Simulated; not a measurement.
# S8Au2Lu4, r2SCAN: a self-consistent calculation at fixed positions

Program: an electronic-structure code (development build), plane waves with its own PAW datasets. The cell is a known structure type with other elements put in, at an estimated volume, with no exact symmetry. It was generated, and needn't be a real material.

## Input

Lengths are in Å, energies in eV and positions fractional. Keys for the starting density, mixing and convergence are left out.

```yaml
crystal:
  lattice:
    - [-5.64723007, -0.07135377, 4.42614297]
    - [5.5440925, 0.0160786, 4.29415953]
    - [0.00202304, 6.86356959, 4.31679337]
  atoms:
    - { symbol: S, position: [0.958912, 0.528028, 0.76825] }
    - { symbol: S, position: [0.288753, 0.742238, 0.220901] }
    - { symbol: S, position: [0.251916, 0.207781, 0.257491] }
    - { symbol: S, position: [0.480354, 0.525979, 0.753289] }
    - { symbol: Au, position: [0.014236, 0.029636, 0.985769] }
    - { symbol: Au, position: [0.721642, 0.236934, 0.479026] }
    - { symbol: Lu, position: [0.948721, 0.852387, 0.482684] }
    - { symbol: Lu, position: [0.272026, 0.381383, 0.55709] }
    - { symbol: Lu, position: [0.579337, 0.164768, 0.94353] }
    - { symbol: Lu, position: [0.160017, 0.563907, 0.027842] }
    - { symbol: S, position: [0.76346, 0.067132, 0.234899] }
    - { symbol: S, position: [0.351642, 0.031479, 0.813189] }
    - { symbol: S, position: [0.872458, 0.016774, 0.691392] }
    - { symbol: S, position: [0.737712, 0.570646, 0.301245] }
kpoints:
  mp_grid: { grid: [3, 3, 3], shift: [0.0, 0.0, 0.5] }
magnetization:
  spin_polarized: false
scf:
  occupations: { method: cold, width: 0.1082 }
  lower_state_search: "off"
hamiltonian:
  pseudopotentials: { kind: paw }
  xc: r2scan
basis:
  ecutwfc: 500
```

## Result

- Free energy: -92565.9549 eV per cell, -6611.8539 eV per atom (its zero depends on the PAW datasets)
- Energy extrapolated to zero smearing: -92565.9604 eV per cell
- Valence electrons: 186
- k-points at the start of the run: 14
- Spin: not polarised

Electrons near each atom are the smooth valence density's integral over a sphere (radii in Å: S 1.32, Au 1.40, Lu 1.40). The spheres may overlap, only waves up to 11 Å⁻¹ are summed, and the values aren't ionic charges.

| Atom | Electrons |
|---|---|
| S 1 | 5.35 |
| S 2 | 5.35 |
| S 3 | 5.37 |
| S 4 | 5.32 |
| Au 5 | 17.88 |
| Au 6 | 17.87 |
| Lu 7 | 22.94 |
| Lu 8 | 22.60 |
| Lu 9 | 22.80 |
| Lu 10 | 22.67 |
| S 11 | 5.29 |
| S 12 | 5.54 |
| S 13 | 5.43 |
| S 14 | 5.32 |

Long-wave Fourier components of the smooth valence density, as its integral over the cell times exp(-iG·r), in electrons:

| h k l | d, Å | Re | Im |
|---|---|---|---|
| 0 0 1 | 6.890 | 0.31 | 8.35 |
| 1 0 0 | 6.259 | 23.3 | -7.93 |
| 1 0 1 | 6.162 | -3.96 | -25.9 |
| 0 1 0 | 6.098 | 6.64 | -26.9 |
| 0 1 1 | 6.097 | 21.8 | 0.09 |
| 1 -1 0 | 5.594 | 0.20 | 1.83 |
| 1 -1 -1 | 4.376 | -39.1 | -1.26 |
| 1 1 1 | 4.359 | -8.44 | -9.96 |
| 1 -1 1 | 4.311 | -37.0 | 6.96 |
| 1 0 -1 | 3.868 | -9.51 | -5.92 |
| 0 1 -1 | 3.807 | -4.81 | 0.34 |
| 0 1 2 | 3.806 | 12.8 | 7.47 |
| 1 0 2 | 3.799 | -2.96 | -13.9 |
| 1 1 0 | 3.704 | 18.2 | 68.7 |

This state isn't known to be the ground state.
